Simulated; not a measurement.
# I5Y2, r2SCAN: a self-consistent calculation at fixed positions

Program: an electronic-structure code (development build), plane waves with its own PAW datasets. The cell is a crystal's, with a point defect. It was generated, and needn't be a real material.

## Input

Lengths are in Å, energies in eV and positions fractional. Keys for the starting density, mixing and convergence are left out.

```yaml
crystal:
  lattice:
    - [7.420444, -0.03796, 0.098523]
    - [-3.743097, 6.292166, -0.201317]
    - [-3.629585, 1.946809, 6.763301]
  atoms:
    - { symbol: I, position: [0.067819, 0.577837, 0.22741] }
    - { symbol: I, position: [0.42439, 0.226263, 0.20656] }
    - { symbol: I, position: [0.806143, 0.965287, 0.265512] }
    - { symbol: I, position: [0.928191, 0.385226, 0.752263] }
    - { symbol: I, position: [0.602921, 0.781644, 0.724115] }
    - { symbol: "Y", position: [0.138544, 0.845084, 0.509458] }
    - { symbol: "Y", position: [0.827404, 0.159485, 0.526605] }
kpoints:
  mp_grid: { grid: [3, 3, 3], shift: [0.0, 0.5, 0.0] }
magnetization:
  spin_polarized: false
scf:
  occupations: { method: fermi_dirac }
  lower_state_search: "off"
hamiltonian:
  pseudopotentials: { kind: paw }
  xc: r2scan
basis:
  ecutwfc: 500
```

## Result

- Free energy: -45366.9203 eV per cell, -6480.9886 eV per atom (its zero depends on the PAW datasets)
- Energy extrapolated to zero smearing: -45366.8567 eV per cell
- Valence electrons: 107
- k-points at the start of the run: 14
- Spin: not polarised

Electrons near each atom are the smooth valence density's integral over a sphere (radii in Å: I 1.40, Y 1.40). The spheres may overlap, only waves up to 11 Å⁻¹ are summed, and the values aren't ionic charges.

| Atom | Electrons |
|---|---|
| I 1 | 15.11 |
| I 2 | 15.12 |
| I 3 | 15.25 |
| I 4 | 15.28 |
| I 5 | 15.23 |
| Y 6 | 8.77 |
| Y 7 | 9.08 |

Long-wave Fourier components of the smooth valence density, as its integral over the cell times exp(-iG·r), in electrons:

| h k l | d, Å | Re | Im |
|---|---|---|---|
| 0 0 1 | 6.856 | -15.5 | -12.8 |
| 0 1 0 | 6.077 | 4.88 | 0.07 |
| 1 0 0 | 6.071 | 16.5 | 17.4 |
| 1 -1 -1 | 6.040 | 23.5 | 0.11 |
| 1 -1 0 | 5.559 | -15.8 | 13.6 |
| 1 0 -1 | 5.412 | 5.31 | -3.21 |
| 0 1 1 | 5.242 | -19.3 | -15.5 |
| 0 1 -1 | 4.072 | -3.73 | 4.33 |
| 1 0 1 | 3.994 | -20.2 | -8.09 |
| 1 -1 -2 | 3.922 | 7.40 | -16.0 |
| 2 -1 -1 | 3.709 | -18.9 | 2.84 |
| 1 -2 -1 | 3.655 | -15.0 | 15.6 |
| 1 1 0 | 3.626 | -13.1 | 13.1 |
| 1 -1 1 | 3.539 | -13.1 | -10.3 |

This state isn't known to be the ground state.
